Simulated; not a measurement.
# K2PtCl6, PBE: a self-consistent calculation at fixed positions

Program: an electronic-structure code (development build), plane waves with its own PAW datasets. The cell matches entry 2105525 of the Crystallography Open Database, at 1.044 times its volume per atom.

## Input

Lengths are in Å, energies in eV and positions fractional. Keys for the starting density, mixing and convergence are left out.

```yaml
crystal:
  lattice:
    - [0.0, 4.906532, 4.906532]
    - [4.906532, 0.0, 4.906532]
    - [4.906532, 4.906532, 0.0]
  atoms:
    - { symbol: K, position: [0.25, 0.25, 0.25] }
    - { symbol: K, position: [0.75, 0.75, 0.75] }
    - { symbol: Pt, position: [0.0, 0.0, 0.0] }
    - { symbol: Cl, position: [0.76074, 0.23926, 0.23926] }
    - { symbol: Cl, position: [0.23926, 0.76074, 0.23926] }
    - { symbol: Cl, position: [0.23926, 0.76074, 0.76074] }
    - { symbol: Cl, position: [0.76074, 0.23926, 0.76074] }
    - { symbol: Cl, position: [0.23926, 0.23926, 0.76074] }
    - { symbol: Cl, position: [0.76074, 0.76074, 0.23926] }
kpoints:
  mp_grid: { grid: [3, 3, 3], shift: [0.0, 0.0, 0.0] }
magnetization:
  spin_polarized: false
scf:
  occupations: { method: fermi_dirac }
  lower_state_search: "off"
hamiltonian:
  pseudopotentials: { kind: paw }
  xc: pbe
basis:
  ecutwfc: 420
```

## Result

- Free energy: -22086.5391 eV per cell, -2454.0599 eV per atom (its zero depends on the PAW datasets)
- Energy extrapolated to zero smearing: -22086.5390 eV per cell
- Valence electrons: 78
- k-points at the start of the run: 4
- Spin: not polarised

Electrons near each atom are the smooth valence density's integral over a sphere (radii in Å: K 1.40, Pt 1.40, Cl 1.28). The spheres may overlap, only waves up to 11 Å⁻¹ are summed, and the values aren't ionic charges.

| Atom | Electrons |
|---|---|
| K 1 | 7.80 |
| K 2 | 7.80 |
| Pt 3 | 17.10 |
| Cl 4 | 6.22 |
| Cl 5 | 6.22 |
| Cl 6 | 6.22 |
| Cl 7 | 6.22 |
| Cl 8 | 6.22 |
| Cl 9 | 6.22 |

Long-wave Fourier components of the smooth valence density, as its integral over the cell times exp(-iG·r), in electrons:

| h k l | d, Å | Re | Im |
|---|---|---|---|
| 0 0 1 | 5.666 | 17.6 | 0.00 |
| 0 1 0 | 5.666 | 17.6 | 0.00 |
| 1 0 0 | 5.666 | 17.6 | 0.00 |
| 1 1 1 | 5.666 | 17.6 | 0.00 |
| 0 1 1 | 4.907 | 11.6 | 0.00 |
| 1 0 1 | 4.907 | 11.6 | 0.00 |
| 1 1 0 | 4.907 | 11.6 | 0.00 |
| 0 1 -1 | 3.469 | 14.9 | 0.00 |
| 1 0 -1 | 3.469 | 14.9 | 0.00 |
| 1 1 2 | 3.469 | 14.9 | 0.00 |
| 1 2 1 | 3.469 | 14.9 | 0.00 |
| 1 -1 0 | 3.469 | 14.9 | 0.00 |
| 2 1 1 | 3.469 | 14.9 | 0.00 |
| 0 1 2 | 2.959 | 10.1 | 0.00 |

This state isn't known to be the ground state.
